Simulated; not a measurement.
# Te2SbAg, r2SCAN: a self-consistent calculation at fixed positions

Program: an electronic-structure code (development build), plane waves with its own PAW datasets. The cell is a slab in vacuum. It was generated, and needn't be a real material.

## Input

Lengths are in Å, energies in eV and positions fractional. Keys for the starting density, mixing and convergence are left out.

```yaml
crystal:
  lattice:
    - [4.501557, 0.0, 0.0]
    - [-0.46122, 7.681039, 0.0]
    - [0.0, 0.0, 13.415877]
  atoms:
    - { symbol: Te, position: [0.965652, 0.921701, 0.066148] }
    - { symbol: Te, position: [0.480186, 0.41196, 0.052956] }
    - { symbol: Sb, position: [0.001259, 0.250348, 0.19634] }
    - { symbol: Ag, position: [0.488415, 0.756221, 0.193857] }
kpoints:
  mp_grid: { grid: [4, 3, 1], shift: [0.5, 0.5, 0.0] }
magnetization:
  spin_polarized: false
scf:
  occupations: { method: fermi_dirac }
  lower_state_search: "off"
hamiltonian:
  pseudopotentials: { kind: paw }
  xc: r2scan
basis:
  ecutwfc: 500
```

## Result

- Free energy: -28090.4525 eV per cell, -7022.6131 eV per atom (its zero depends on the PAW datasets)
- Energy extrapolated to zero smearing: -28090.4391 eV per cell
- Valence electrons: 66
- k-points at the start of the run: 6
- Spin: not polarised

Electrons near each atom are the smooth valence density's integral over a sphere (radii in Å: Te 1.40, Sb 1.40, Ag 1.40). The spheres may overlap, only waves up to 11 Å⁻¹ are summed, and the values aren't ionic charges.

| Atom | Electrons |
|---|---|
| Te 1 | 13.94 |
| Te 2 | 13.90 |
| Sb 3 | 12.76 |
| Ag 4 | 17.80 |

Long-wave Fourier components of the smooth valence density, as its integral over the cell times exp(-iG·r), in electrons:

| h k l | d, Å | Re | Im |
|---|---|---|---|
| 0 0 1 | 13.416 | 40.2 | -42.3 |
| 0 1 0 | 7.681 | 1.23 | 3.42 |
| 0 0 2 | 6.708 | -2.75 | -38.8 |
| 0 1 1 | 6.666 | 4.57 | -0.95 |
| 0 1 -1 | 6.666 | -3.83 | 2.48 |
| 0 1 2 | 5.053 | 2.13 | -6.28 |
| 0 1 -2 | 5.053 | -4.84 | -2.24 |
| 1 0 0 | 4.494 | -4.41 | -0.11 |
| 0 0 3 | 4.472 | -12.9 | -8.38 |
| 1 0 1 | 4.261 | -2.78 | 3.49 |
| 1 0 -1 | 4.261 | -1.70 | -2.48 |
| 1 -1 0 | 3.984 | 19.9 | 17.5 |
| 0 1 3 | 3.865 | -3.95 | -6.62 |
| 0 1 -3 | 3.865 | -0.96 | -4.49 |

This state isn't known to be the ground state.
